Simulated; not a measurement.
# Sr2Ag4, a composed functional: a self-consistent calculation at fixed positions

Program: an electronic-structure code (development build), plane waves with its own PAW datasets. The cell matches entry 1509720 of the Crystallography Open Database, at 0.992 times its volume per atom.

## Input

Lengths are in Å, energies in eV and positions fractional. Keys for the starting density, mixing and convergence are left out.

```yaml
crystal:
  lattice:
    - [-2.401814, 3.844299, 4.120031]
    - [4.803628, 0.0, 0.0]
    - [2.401814, 3.844299, -4.120031]
  atoms:
    - { symbol: Sr, position: [0.3, 0.05, 0.2] }
    - { symbol: Sr, position: [0.7, 0.95, 0.8] }
    - { symbol: Ag, position: [0.89, 0.34, 0.21] }
    - { symbol: Ag, position: [0.29, 0.34, 0.61] }
    - { symbol: Ag, position: [0.11, 0.66, 0.79] }
    - { symbol: Ag, position: [0.71, 0.66, 0.39] }
kpoints:
  mp_grid: { grid: [2, 3, 2], shift: [0, 0, 0] }
magnetization:
  spin_polarized: false
scf:
  occupations: { method: gaussian, width: 0.0859 }
hamiltonian:
  pseudopotentials: { kind: paw }
  xc: { preset: r2scan0, exx: 0.345 }
basis:
  ecutwfc: 500
```

## Result

The hybrid ran on the mesh above. Its free energy and density were then corrected to a 3×4×3 mesh, by adding the change that an r2SCAN run showed between the two meshes.

- Free energy: -37523.5839 eV per cell, -6253.9306 eV per atom (its zero depends on the PAW datasets)
- Valence electrons: 96
- k-points at the start of the run: 6
- Spin: not polarised

Electrons near each atom are the smooth valence density's integral over a sphere (radii in Å: Sr 1.40, Ag 1.40). The spheres may overlap, only waves up to 11 Å⁻¹ are summed, and the values aren't ionic charges.

| Atom | Electrons |
|---|---|
| Sr 1 | 7.99 |
| Sr 2 | 7.99 |
| Ag 3 | 18.13 |
| Ag 4 | 18.13 |
| Ag 5 | 18.13 |
| Ag 6 | 18.13 |

Long-wave Fourier components of the smooth valence density, as its integral over the cell times exp(-iG·r), in electrons:

| h k l | d, Å | Re | Im |
|---|---|---|---|
| 0 0 1 | 5.622 | -12.9 | 0.00 |
| 1 0 0 | 5.622 | 12.9 | 0.00 |
| 0 1 0 | 4.150 | -20.8 | 0.00 |
| 1 -1 -1 | 4.150 | -20.8 | 0.00 |
| 1 0 -1 | 4.120 | -15.8 | 0.00 |
| 1 0 1 | 3.844 | 36.0 | 0.00 |
| 0 1 -1 | 2.897 | 18.9 | 0.00 |
| 1 1 0 | 2.897 | -18.9 | 0.00 |
| 1 -1 -2 | 2.897 | 18.9 | 0.00 |
| 2 -1 -1 | 2.897 | -18.9 | 0.00 |
| 0 1 2 | 2.820 | -29.1 | 0.00 |
| 1 1 1 | 2.820 | -29.1 | 0.00 |
| 1 -1 1 | 2.820 | -29.1 | 0.00 |
| 2 -1 0 | 2.820 | -29.1 | 0.00 |

This state isn't known to be the ground state.
